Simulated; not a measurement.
# Cs2Ag2S8, r2SCAN: a self-consistent calculation at fixed positions

Program: an electronic-structure code (development build), plane waves with its own PAW datasets. The cell is a known structure type with other elements put in, at an estimated volume. It was generated, and needn't be a real material.

## Input

Lengths are in Å, energies in eV and positions fractional. Keys for the starting density, mixing and convergence are left out.

```yaml
crystal:
  lattice:
    - [5.473795, 0.0, 0.0]
    - [-2.536554, 6.839953, 0.0]
    - [-1.116756, -2.976793, 8.660036]
  atoms:
    - { symbol: Cs, position: [0.37517, 0.64348, 0.25853] }
    - { symbol: Cs, position: [0.62483, 0.35652, 0.74147] }
    - { symbol: Ag, position: [0.2537, 0.0084, 0.0099] }
    - { symbol: Ag, position: [0.7463, 0.9916, 0.9901] }
    - { symbol: S, position: [0.0118, 0.0825, 0.8176] }
    - { symbol: S, position: [0.9882, 0.9175, 0.1824] }
    - { symbol: S, position: [0.6742, 0.2811, 0.1364] }
    - { symbol: S, position: [0.3258, 0.7189, 0.8636] }
    - { symbol: S, position: [0.0858, 0.186, 0.3682] }
    - { symbol: S, position: [0.9142, 0.814, 0.6318] }
    - { symbol: S, position: [0.7403, 0.2422, 0.3517] }
    - { symbol: S, position: [0.2597, 0.7578, 0.6483] }
kpoints:
  mp_grid: { grid: [4, 3, 2], shift: [0.0, 0.5, 0.0] }
magnetization:
  spin_polarized: false
scf:
  occupations: { method: fermi_dirac, width: 0.0146 }
  lower_state_search: "off"
hamiltonian:
  pseudopotentials: { kind: paw }
  xc: r2scan
basis:
  ecutwfc: 500
```

## Result

- Free energy: -33830.5919 eV per cell, -2819.2160 eV per atom (its zero depends on the PAW datasets)
- Energy extrapolated to zero smearing: -33830.5919 eV per cell
- Valence electrons: 104
- k-points at the start of the run: 14
- Spin: not polarised

Electrons near each atom are the smooth valence density's integral over a sphere (radii in Å: Cs 1.40, Ag 1.40, S 1.32). The spheres may overlap, only waves up to 11 Å⁻¹ are summed, and the values aren't ionic charges.

| Atom | Electrons |
|---|---|
| Cs 1 | 6.68 |
| Cs 2 | 6.68 |
| Ag 3 | 18.51 |
| Ag 4 | 18.51 |
| S 5 | 5.58 |
| S 6 | 5.58 |
| S 7 | 5.57 |
| S 8 | 5.57 |
| S 9 | 5.51 |
| S 10 | 5.51 |
| S 11 | 5.52 |
| S 12 | 5.52 |

Long-wave Fourier components of the smooth valence density, as its integral over the cell times exp(-iG·r), in electrons:

| h k l | d, Å | Re | Im |
|---|---|---|---|
| 0 0 1 | 8.660 | 32.9 | 0.00 |
| 0 1 0 | 6.468 | 37.1 | 0.00 |
| 0 1 -1 | 6.247 | 41.0 | 0.00 |
| 1 -1 0 | 5.029 | -0.94 | 0.00 |
| 1 0 0 | 4.990 | 3.00 | 0.00 |
| 1 0 -1 | 4.841 | -4.33 | 0.00 |
| 0 1 1 | 4.525 | 24.8 | 0.00 |
| 1 -1 1 | 4.382 | 4.70 | 0.00 |
| 0 0 2 | 4.330 | 10.8 | 0.00 |
| 1 -1 -1 | 4.317 | -4.19 | 0.00 |
| 0 1 -2 | 4.302 | 23.1 | 0.00 |
| 1 0 1 | 3.943 | -3.25 | 0.00 |
| 1 0 -2 | 3.731 | 0.24 | 0.00 |
| 1 1 -1 | 3.547 | 2.65 | 0.00 |

This state isn't known to be the ground state.
